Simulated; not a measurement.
# Ag2Ca6N6O, a composed functional: a self-consistent calculation at fixed positions

Program: an electronic-structure code (development build), plane waves with its own PAW datasets. The cell is a slab in vacuum. It was generated, and needn't be a real material.

## Input

Lengths are in Å, energies in eV and positions fractional. Keys for the starting density, mixing and convergence are left out.

```yaml
crystal:
  lattice:
    - [8.000733, 0.0, 0.0]
    - [-0.967462, 5.915117, 0.0]
    - [0.0, 0.0, 21.04821094]
  atoms:
    - { symbol: Ag, position: [0.676339, 0.372124, 0.51800585] }
    - { symbol: Ag, position: [0.911854, 0.628921, 0.51455535] }
    - { symbol: Ca, position: [0.566233, 0.891262, 0.48631608] }
    - { symbol: Ca, position: [0.345443, 0.37067, 0.45074816] }
    - { symbol: Ca, position: [0.903506, 0.20275, 0.4038348] }
    - { symbol: Ca, position: [0.020755, 0.099794, 0.54688769] }
    - { symbol: Ca, position: [0.244273, 0.656756, 0.58300575] }
    - { symbol: Ca, position: [0.176204, 0.798045, 0.42379183] }
    - { symbol: "N", position: [0.698751, 0.150604, 0.56893087] }
    - { symbol: "N", position: [0.637656, 0.279973, 0.4344771] }
    - { symbol: "N", position: [0.507727, 0.541219, 0.541976] }
    - { symbol: "N", position: [0.878357, 0.831749, 0.46570695] }
    - { symbol: "N", position: [0.942757, 0.71714, 0.5961652] }
    - { symbol: "N", position: [0.078883, 0.458851, 0.48617451] }
    - { symbol: O, position: [0.290149, 0.994625, 0.51693344] }
kpoints:
  mp_grid: { grid: [3, 3, 1], shift: [0.5, 0.0, 0.0] }
magnetization:
  spin_polarized: false
scf:
  occupations: { method: fermi_dirac }
  lower_state_search: "off"
hamiltonian:
  pseudopotentials: { kind: paw }
  xc: { exchange: r2scan, correlation: pbe }
efield:
  axis: 3
  dipole_correction: true
basis:
  ecutwfc: 500
```

## Result

- Free energy: -29004.5362 eV per cell, -1933.6357 eV per atom (its zero depends on the PAW datasets)
- Energy extrapolated to zero smearing: -29004.4539 eV per cell
- Valence electrons: 134
- k-points at the start of the run: 5
- Spin: not polarised

Electrons near each atom are the smooth valence density's integral over a sphere (radii in Å: Ag 1.40, Ca 1.40, N 1.02, O 0.95). The spheres may overlap, only waves up to 11 Å⁻¹ are summed, and the values aren't ionic charges.

| Atom | Electrons |
|---|---|
| Ag 1 | 19.48 |
| Ag 2 | 19.87 |
| Ca 3 | 8.56 |
| Ca 4 | 8.54 |
| Ca 5 | 8.46 |
| Ca 6 | 8.52 |
| Ca 7 | 8.44 |
| Ca 8 | 8.51 |
| N 9 | 4.82 |
| N 10 | 4.83 |
| N 11 | 4.80 |
| N 12 | 5.17 |
| N 13 | 4.77 |
| N 14 | 4.89 |
| O 15 | 5.63 |

Long-wave Fourier components of the smooth valence density, as its integral over the cell times exp(-iG·r), in electrons:

| h k l | d, Å | Re | Im |
|---|---|---|---|
| 0 0 1 | 21.048 | -125 | 1.05 |
| 0 0 2 | 10.524 | 102 | -2.95 |
| 1 0 0 | 7.896 | 15.5 | 14.4 |
| 1 0 1 | 7.393 | -14.5 | -14.4 |
| 1 0 -1 | 7.393 | -11.8 | -14.7 |
| 0 0 3 | 7.016 | -70.7 | 5.70 |
| 1 0 2 | 6.316 | 10.2 | 14.1 |
| 1 0 -2 | 6.316 | 4.37 | 15.6 |
| 0 1 0 | 5.915 | -15.7 | 1.73 |
| 0 1 1 | 5.694 | 9.06 | -5.16 |
| 0 1 -1 | 5.694 | 21.9 | 1.96 |
| 0 0 4 | 5.262 | 40.9 | -8.61 |
| 1 0 3 | 5.245 | -5.36 | -13.3 |
| 1 0 -3 | 5.245 | 4.47 | -17.2 |

This state isn't known to be the ground state.
